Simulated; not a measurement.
# Se4Ga2CdYb, LDA: a self-consistent calculation at fixed positions

Program: an electronic-structure code (development build), plane waves with its own PAW datasets. The cell is a crystal's, with a point defect. It was generated, and needn't be a real material.

## Input

Lengths are in Å, energies in eV and positions fractional. Keys for the starting density, mixing and convergence are left out.

```yaml
crystal:
  lattice:
    - [-0.067508, 6.198021, 0.129911]
    - [5.965526, -0.067508, 0.099614]
    - [2.855952, 2.943896, -5.675488]
  atoms:
    - { symbol: Se, position: [0.38428, 0.369546, 0.747895] }
    - { symbol: Se, position: [0.620674, 0.133866, 0.251042] }
    - { symbol: Se, position: [0.866223, 0.8855, 0.741854] }
    - { symbol: Se, position: [0.130401, 0.599864, 0.260576] }
    - { symbol: Ga, position: [0.749558, 0.247185, 0.492696] }
    - { symbol: Ga, position: [0.498624, 0.501173, 0.00461] }
    - { symbol: Cd, position: [0.999764, 0.99561, 0.000805] }
    - { symbol: Yb, position: [0.172246, 0.970263, 0.332029] }
kpoints:
  mp_grid: { grid: [3, 4, 3], shift: [0.5, 0.5, 0.0] }
magnetization:
  spin_polarized: false
scf:
  occupations: { method: fermi_dirac }
  lower_state_search: "off"
hamiltonian:
  pseudopotentials: { kind: paw }
  xc: lda
basis:
  ecutwfc: 420
```

## Result

- Free energy: -50629.1550 eV per cell, -6328.6444 eV per atom (its zero depends on the PAW datasets)
- Energy extrapolated to zero smearing: -50629.0927 eV per cell
- Valence electrons: 134
- k-points at the start of the run: 18
- Spin: not polarised

Electrons near each atom are the smooth valence density's integral over a sphere (radii in Å: Se 1.40, Ga 1.40, Cd 1.40, Yb 1.40). The spheres may overlap, only waves up to 11 Å⁻¹ are summed, and the values aren't ionic charges.

| Atom | Electrons |
|---|---|
| Se 1 | 14.97 |
| Se 2 | 15.14 |
| Se 3 | 15.18 |
| Se 4 | 15.18 |
| Ga 5 | 12.03 |
| Ga 6 | 12.01 |
| Cd 7 | 18.87 |
| Yb 8 | 22.36 |

Long-wave Fourier components of the smooth valence density, as its integral over the cell times exp(-iG·r), in electrons:

| h k l | d, Å | Re | Im |
|---|---|---|---|
| 0 0 1 | 5.784 | 5.27 | -19.3 |
| 1 0 0 | 5.559 | 14.2 | -6.71 |
| 0 1 0 | 5.373 | 25.6 | -10.0 |
| 1 0 1 | 5.366 | -16.8 | -10.8 |
| 0 1 1 | 5.229 | -2.26 | -5.50 |
| 1 -1 0 | 4.346 | 22.1 | -17.0 |
| 1 1 1 | 4.246 | -3.05 | -3.82 |
| 1 1 0 | 3.513 | 44.8 | 34.4 |
| 1 -1 -1 | 3.483 | 45.5 | -34.8 |
| 1 -1 1 | 3.465 | 17.6 | 50.3 |
| 1 1 2 | 3.339 | 39.9 | -29.4 |
| 1 0 -1 | 3.337 | 14.4 | 5.51 |
| 0 1 -1 | 3.288 | -5.00 | 19.8 |
| 1 0 2 | 3.213 | 15.8 | 24.1 |

This state isn't known to be the ground state.
